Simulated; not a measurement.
# BiS, r2SCAN: a self-consistent calculation at fixed positions

Program: an electronic-structure code (development build), plane waves with its own PAW datasets. The cell is a known structure type with other elements put in, at an estimated volume. It was generated, and needn't be a real material.

## Input

Lengths are in Å, energies in eV and positions fractional. Keys for the starting density, mixing and convergence are left out.

```yaml
crystal:
  lattice:
    - [0.0, 2.937993, 2.937993]
    - [2.937993, 0.0, 2.937993]
    - [2.937993, 2.937993, 0.0]
  atoms:
    - { symbol: Bi, position: [0.0, 0.0, 0.0] }
    - { symbol: S, position: [0.5, 0.5, 0.5] }
kpoints:
  mp_grid: { grid: [5, 5, 5], shift: [0.0, 0.0, 0.0] }
magnetization:
  spin_polarized: false
scf:
  occupations: { method: fermi_dirac }
  lower_state_search: "off"
hamiltonian:
  pseudopotentials: { kind: paw }
  xc: r2scan
basis:
  ecutwfc: 500
```

## Result

- Free energy: -13316.9071 eV per cell, -6658.4536 eV per atom (its zero depends on the PAW datasets)
- Energy extrapolated to zero smearing: -13316.8674 eV per cell
- Valence electrons: 21
- k-points at the start of the run: 10
- Spin: not polarised

Electrons near each atom are the smooth valence density's integral over a sphere (radii in Å: Bi 1.40, S 1.32). The spheres may overlap, only waves up to 11 Å⁻¹ are summed, and the values aren't ionic charges.

| Atom | Electrons |
|---|---|
| Bi 1 | 12.66 |
| S 2 | 5.22 |

Long-wave Fourier components of the smooth valence density, as its integral over the cell times exp(-iG·r), in electrons:

| h k l | d, Å | Re | Im |
|---|---|---|---|
| 0 0 1 | 3.393 | 5.69 | 0.00 |
| 0 1 0 | 3.393 | 5.69 | 0.00 |
| 1 0 0 | 3.393 | 5.69 | 0.00 |
| 1 1 1 | 3.393 | 5.69 | 0.00 |
| 0 1 1 | 2.938 | 10.2 | 0.00 |
| 1 0 1 | 2.938 | 10.2 | 0.00 |
| 1 1 0 | 2.938 | 10.2 | 0.00 |
| 0 1 -1 | 2.078 | 5.64 | 0.00 |
| 1 0 -1 | 2.078 | 5.64 | 0.00 |
| 1 1 2 | 2.078 | 5.64 | 0.00 |
| 1 2 1 | 2.078 | 5.64 | 0.00 |
| 1 -1 0 | 2.078 | 5.64 | 0.00 |
| 2 1 1 | 2.078 | 5.64 | 0.00 |
| 0 1 2 | 1.772 | 3.11 | 0.00 |

This state isn't known to be the ground state.
